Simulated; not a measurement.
# Ca12O12, PBE +U: a self-consistent calculation at fixed positions

Program: an electronic-structure code (development build), plane waves with its own PAW datasets. The cell is a crystal's, with a point defect. It was generated, and needn't be a real material.

## Input

Lengths are in Å, energies in eV and positions fractional. Keys for the starting density, mixing and convergence are left out.

```yaml
crystal:
  lattice:
    - [0.0, 4.7741038, 4.7741038]
    - [4.7741038, 0.0, 4.7741038]
    - [7.1611557, 7.1611557, 0.0]
  atoms:
    - { symbol: Ca, position: [0.0, 0.0, 0.0] }
    - { symbol: Ca, position: [0.0, 0.0, 0.333333333] }
    - { symbol: Ca, position: [0.013844495, 0.013844495, 0.657437003] }
    - { symbol: Ca, position: [0.013844495, 0.486155505, 0.009229663] }
    - { symbol: Ca, position: [0.0, 0.5, 0.333333333] }
    - { symbol: Ca, position: [0.013844495, 0.486155505, 0.657437003] }
    - { symbol: Ca, position: [0.486155505, 0.013844495, 0.009229663] }
    - { symbol: Ca, position: [0.5, 0.0, 0.333333333] }
    - { symbol: Ca, position: [0.486155505, 0.013844495, 0.657437003] }
    - { symbol: Ca, position: [0.486155505, 0.486155505, 0.009229663] }
    - { symbol: Ca, position: [0.5, 0.5, 0.333333333] }
    - { symbol: Ca, position: [0.5, 0.5, 0.666666667] }
    - { symbol: O, position: [0.25, 0.25, 0.166666667] }
    - { symbol: O, position: [0.25, 0.25, 0.5] }
    - { symbol: O, position: [0.25, 0.25, 0.833333333] }
    - { symbol: O, position: [0.25, 0.75, 0.166666667] }
    - { symbol: O, position: [0.25, 0.75, 0.5] }
    - { symbol: O, position: [0.25, 0.75, 0.833333333] }
    - { symbol: O, position: [0.75, 0.25, 0.166666667] }
    - { symbol: O, position: [0.75, 0.25, 0.5] }
    - { symbol: O, position: [0.75, 0.25, 0.833333333] }
    - { symbol: O, position: [0.75, 0.75, 0.166666667] }
    - { symbol: O, position: [0.75, 0.75, 0.5] }
    - { symbol: O, position: [0.75, 0.75, 0.833333333], spin: 1.0 }
kpoints:
  mp_grid: { grid: [3, 3, 2], shift: [0.5, 0.5, 0.0] }
magnetization:
  spin_polarized: true
scf:
  occupations: { method: fermi_dirac, width: 0.0815 }
hamiltonian:
  pseudopotentials: { kind: paw }
  xc: pbe
  hubbard:
    projectors: all-electron-ortho-atomic
    sites: [{ species: O, l: p, u_eff: 6.35 }]
basis:
  ecutwfc: 420
total_charge: 1
```

## Result

- Free energy: -28642.3855 eV per cell, -1193.4327 eV per atom (its zero depends on the PAW datasets)
- Energy extrapolated to zero smearing: -28642.3855 eV per cell
- Valence electrons: 191
- k-points at the start of the run: 8
- Spin: collinear
- Total spin moment of the cell: about 1.0 μB

Electrons near each atom are the smooth valence density's integral over a sphere (radii in Å: Ca 1.40, O 0.95). The spheres may overlap, only waves up to 11 Å⁻¹ are summed, and the values aren't ionic charges. The spin moments are the program's own, from other spheres that don't overlap.

| Atom | Electrons | Spin moment, μB |
|---|---|---|
| Ca 1 | 8.63 | 0.00 |
| Ca 2 | 8.63 | 0.00 |
| Ca 3 | 8.64 | 0.00 |
| Ca 4 | 8.64 | 0.00 |
| Ca 5 | 8.63 | 0.00 |
| Ca 6 | 8.64 | 0.00 |
| Ca 7 | 8.64 | 0.00 |
| Ca 8 | 8.63 | 0.00 |
| Ca 9 | 8.64 | 0.00 |
| Ca 10 | 8.64 | 0.00 |
| Ca 11 | 8.63 | 0.00 |
| Ca 12 | 8.63 | 0.00 |
| O 13 | 5.80 | 0.00 |
| O 14 | 5.80 | 0.00 |
| O 15 | 5.75 | 0.00 |
| O 16 | 5.75 | 0.00 |
| O 17 | 5.75 | 0.00 |
| O 18 | 5.75 | 0.00 |
| O 19 | 5.75 | 0.00 |
| O 20 | 5.75 | 0.00 |
| O 21 | 5.75 | 0.00 |
| O 22 | 5.75 | 0.01 |
| O 23 | 5.75 | 0.01 |
| O 24 | 5.46 | 0.88 |

Long-wave Fourier components of the smooth valence density, as its integral over the cell times exp(-iG·r), in electrons:

| h k l | d, Å | Re | Im |
|---|---|---|---|
| 0 0 1 | 8.269 | -1.46 | -2.53 |
| 1 1 1 | 5.847 | 1.77 | 3.06 |
| 0 1 1 | 5.513 | 1.62 | -0.93 |
| 1 0 1 | 5.513 | 1.62 | -0.93 |
| 0 1 0 | 5.513 | 0.00 | -4.43 |
| 1 0 0 | 5.513 | 0.00 | -4.43 |
| 1 1 2 | 4.774 | -1.98 | 3.43 |
| 1 1 0 | 4.774 | 0.25 | 0.00 |
| 0 0 2 | 4.135 | 2.14 | -3.70 |
| 0 1 2 | 4.011 | -0.75 | -0.43 |
| 0 1 -1 | 4.011 | -1.96 | -1.13 |
| 1 0 -1 | 4.011 | -1.96 | -1.13 |
| 1 0 2 | 4.011 | -0.75 | -0.43 |
| 1 1 3 | 3.376 | 0.20 | 0.00 |

This state isn't known to be the ground state.
